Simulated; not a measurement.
# Ag2P2Eu2, PBE: a self-consistent calculation at fixed positions

Program: an electronic-structure code (development build), plane waves with its own PAW datasets. The cell is strained, with displaced atoms. It was generated, and needn't be a real material.

## Input

Lengths are in Å, energies in eV and positions fractional. Keys for the starting density, mixing and convergence are left out.

```yaml
crystal:
  lattice:
    - [2.237194, 3.869959, -0.035443]
    - [-2.193399, 3.844674, -0.049364]
    - [0.025519, -0.089761, 8.068898]
  atoms:
    - { symbol: Ag, position: [0.394923, 0.35951, 0.738557] }
    - { symbol: Ag, position: [0.678543, 0.610418, 0.24009] }
    - { symbol: P, position: [0.320451, 0.337612, 0.282132] }
    - { symbol: P, position: [0.65462, 0.693401, 0.759682] }
    - { symbol: Eu, position: [0.001051, 0.968973, 0.025318] }
    - { symbol: Eu, position: [0.006043, 0.954195, 0.528251] }
kpoints:
  mp_grid: { grid: [5, 5, 3], shift: [0.5, 0.0, 0.0] }
magnetization:
  spin_polarized: false
scf:
  occupations: { method: fermi_dirac }
  lower_state_search: "off"
hamiltonian:
  pseudopotentials: { kind: paw }
  xc: pbe
basis:
  ecutwfc: 420
```

## Result

- Free energy: -34215.9328 eV per cell, -5702.6555 eV per atom (its zero depends on the PAW datasets)
- Energy extrapolated to zero smearing: -34215.0392 eV per cell
- Valence electrons: 82
- k-points at the start of the run: 38
- Spin: not polarised

Electrons near each atom are the smooth valence density's integral over a sphere (radii in Å: Ag 1.40, P 1.39, Eu 1.40). The spheres may overlap, only waves up to 11 Å⁻¹ are summed, and the values aren't ionic charges.

| Atom | Electrons |
|---|---|
| Ag 1 | 18.28 |
| Ag 2 | 18.20 |
| P 3 | 4.47 |
| P 4 | 4.57 |
| Eu 5 | 14.71 |
| Eu 6 | 14.74 |

Long-wave Fourier components of the smooth valence density, as its integral over the cell times exp(-iG·r), in electrons:

| h k l | d, Å | Re | Im |
|---|---|---|---|
| 0 0 1 | 8.067 | -0.75 | 0.35 |
| 0 0 2 | 4.034 | -12.6 | -10.5 |
| 1 0 0 | 3.861 | 2.56 | 3.50 |
| 1 1 0 | 3.856 | 16.4 | 5.56 |
| 0 1 0 | 3.823 | -0.46 | 3.89 |
| 1 1 -1 | 3.510 | 23.7 | -6.89 |
| 1 0 -1 | 3.490 | -16.4 | 7.39 |
| 0 1 -1 | 3.477 | -14.6 | -1.49 |
| 1 0 1 | 3.475 | 17.5 | -2.75 |
| 1 1 1 | 3.450 | -23.4 | 0.78 |
| 0 1 1 | 3.433 | 15.4 | 3.31 |
| 1 1 -2 | 2.819 | 19.7 | 9.47 |
| 0 1 -2 | 2.798 | 33.0 | 9.32 |
| 1 0 -2 | 2.797 | 32.4 | 0.53 |

This state isn't known to be the ground state.
